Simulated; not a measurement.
# Br6Ti2, PBEsol: a self-consistent calculation at fixed positions

Program: an electronic-structure code (development build), plane waves with its own PAW datasets. The cell is disordered. It was generated, and needn't be a real material.

## Input

Lengths are in Å, energies in eV and positions fractional. Keys for the starting density, mixing and convergence are left out.

```yaml
crystal:
  lattice:
    - [5.137953, 0.31243, 2.138045]
    - [-1.415278, 6.451637, 0.343679]
    - [-0.225428, -1.23233, 6.466092]
  atoms:
    - { symbol: Br, position: [0.822721, 0.63265, 0.942572] }
    - { symbol: Br, position: [0.166985, 0.847209, 0.563262] }
    - { symbol: Br, position: [0.708951, 0.013153, 0.223917] }
    - { symbol: Br, position: [0.579819, 0.647152, 0.612891] }
    - { symbol: Br, position: [0.708863, 0.059722, 0.786567] }
    - { symbol: Br, position: [0.246482, 0.809326, 0.097465] }
    - { symbol: Ti, position: [0.209274, 0.289189, 0.875357] }
    - { symbol: Ti, position: [0.043867, 0.363903, 0.431218] }
kpoints:
  mp_grid: { grid: [4, 3, 3], shift: [0.5, 0.5, 0.5] }
magnetization:
  spin_polarized: false
scf:
  occupations: { method: cold, width: 0.0225 }
  lower_state_search: "off"
hamiltonian:
  pseudopotentials: { kind: paw }
  xc: pbesol
basis:
  ecutwfc: 420
```

## Result

- Free energy: -21362.6275 eV per cell, -2670.3284 eV per atom (its zero depends on the PAW datasets)
- Energy extrapolated to zero smearing: -21362.6270 eV per cell
- Valence electrons: 66
- k-points at the start of the run: 18
- Spin: not polarised

Electrons near each atom are the smooth valence density's integral over a sphere (radii in Å: Br 1.40, Ti 1.40). The spheres may overlap, only waves up to 11 Å⁻¹ are summed, and the values aren't ionic charges.

| Atom | Electrons |
|---|---|
| Br 1 | 5.93 |
| Br 2 | 5.96 |
| Br 3 | 5.93 |
| Br 4 | 5.92 |
| Br 5 | 5.95 |
| Br 6 | 5.93 |
| Ti 7 | 10.20 |
| Ti 8 | 10.19 |

Long-wave Fourier components of the smooth valence density, as its integral over the cell times exp(-iG·r), in electrons:

| h k l | d, Å | Re | Im |
|---|---|---|---|
| 0 1 0 | 6.538 | -0.06 | -1.36 |
| 0 0 1 | 6.182 | 0.63 | 7.42 |
| 1 0 0 | 5.233 | 9.55 | -4.31 |
| 1 0 1 | 4.843 | -2.64 | -3.23 |
| 0 1 -1 | 4.706 | 1.64 | 2.47 |
| 0 1 1 | 4.305 | 5.56 | -2.37 |
| 1 -1 0 | 4.270 | -0.63 | 11.9 |
| 1 -1 1 | 4.205 | 6.64 | 5.05 |
| 1 1 0 | 3.923 | -11.1 | -3.62 |
| 1 1 1 | 3.639 | -3.55 | 3.18 |
| 1 0 -1 | 3.477 | -5.12 | 2.00 |
| 0 2 0 | 3.269 | -6.90 | 7.26 |
| 1 0 2 | 3.145 | 10.7 | 2.07 |
| 0 0 2 | 3.091 | 5.01 | 7.12 |

This state isn't known to be the ground state.
